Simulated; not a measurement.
# Ga2O6La2, Hartree-Fock: a self-consistent calculation at fixed positions

Program: an electronic-structure code (development build), plane waves with its own PAW datasets. The cell is strained, with displaced atoms. It was generated, and needn't be a real material.

## Input

Lengths are in Å, energies in eV and positions fractional. Keys for the starting density, mixing and convergence are left out.

```yaml
crystal:
  lattice:
    - [2.850386, 1.586327, 4.544774]
    - [-2.724552, 1.574537, 4.471102]
    - [0.052706, -3.174631, 4.512862]
  atoms:
    - { symbol: Ga, position: [0.96791, 0.997519, 0.010816] }
    - { symbol: Ga, position: [0.491965, 0.519519, 0.502397] }
    - { symbol: O, position: [0.82717, 0.686984, 0.212186] }
    - { symbol: O, position: [0.254331, 0.816914, 0.661912] }
    - { symbol: O, position: [0.721622, 0.23771, 0.76715] }
    - { symbol: O, position: [0.194388, 0.298364, 0.773373] }
    - { symbol: O, position: [0.774121, 0.101672, 0.301152] }
    - { symbol: O, position: [0.343238, 0.701699, 0.210365] }
    - { symbol: La, position: [0.299298, 0.232547, 0.227516] }
    - { symbol: La, position: [0.737848, 0.702642, 0.774385] }
kpoints:
  mp_grid: { grid: [2, 2, 2], shift: [0, 0, 0] }
magnetization:
  spin_polarized: false
scf:
  occupations: { method: gaussian, width: 0.0404 }
hamiltonian:
  pseudopotentials: { kind: paw }
  xc: hf
basis:
  ecutwfc: 420
```

## Result

The hybrid ran on the mesh above. Its free energy and density were then corrected to a 4×4×4 mesh, by adding the change that a PBE run showed between the two meshes.

- Free energy: -23216.9323 eV per cell, -2321.6932 eV per atom (its zero depends on the PAW datasets)
- Valence electrons: 84
- k-points at the start of the run: 8
- Spin: not polarised

Electrons near each atom are the smooth valence density's integral over a sphere (radii in Å: Ga 1.40, O 0.95, La 1.40). The spheres may overlap, only waves up to 11 Å⁻¹ are summed, and the values aren't ionic charges.

| Atom | Electrons |
|---|---|
| Ga 1 | 13.86 |
| Ga 2 | 13.22 |
| O 3 | 5.93 |
| O 4 | 5.93 |
| O 5 | 5.92 |
| O 6 | 5.87 |
| O 7 | 6.04 |
| O 8 | 5.94 |
| La 9 | 7.98 |
| La 10 | 8.05 |

Long-wave Fourier components of the smooth valence density, as the integral over the cell of the density times exp(-iG·r), in electrons:

| h k l | d, Å | Re | Im |
|---|---|---|---|
| 1 0 0 | 4.570 | -1.57 | 2.37 |
| 1 1 1 | 4.508 | 1.23 | 3.00 |
| 0 1 0 | 4.490 | 0.56 | 2.56 |
| 0 0 1 | 4.489 | 1.29 | -0.91 |
| 1 0 1 | 3.959 | 18.2 | 4.52 |
| 1 1 0 | 3.886 | 17.2 | 2.04 |
| 0 1 1 | 3.884 | 18.1 | -4.45 |
| 2 1 1 | 2.796 | 15.7 | 5.70 |
| 1 -1 0 | 2.787 | 16.5 | 5.50 |
| 1 0 -1 | 2.761 | 15.2 | 2.66 |
| 1 1 2 | 2.758 | 15.6 | -3.54 |
| 0 1 -1 | 2.750 | 9.88 | 0.63 |
| 1 2 1 | 2.734 | 18.8 | 0.04 |
| 2 0 1 | 2.399 | 13.6 | -0.44 |

This state isn't known to be the ground state.
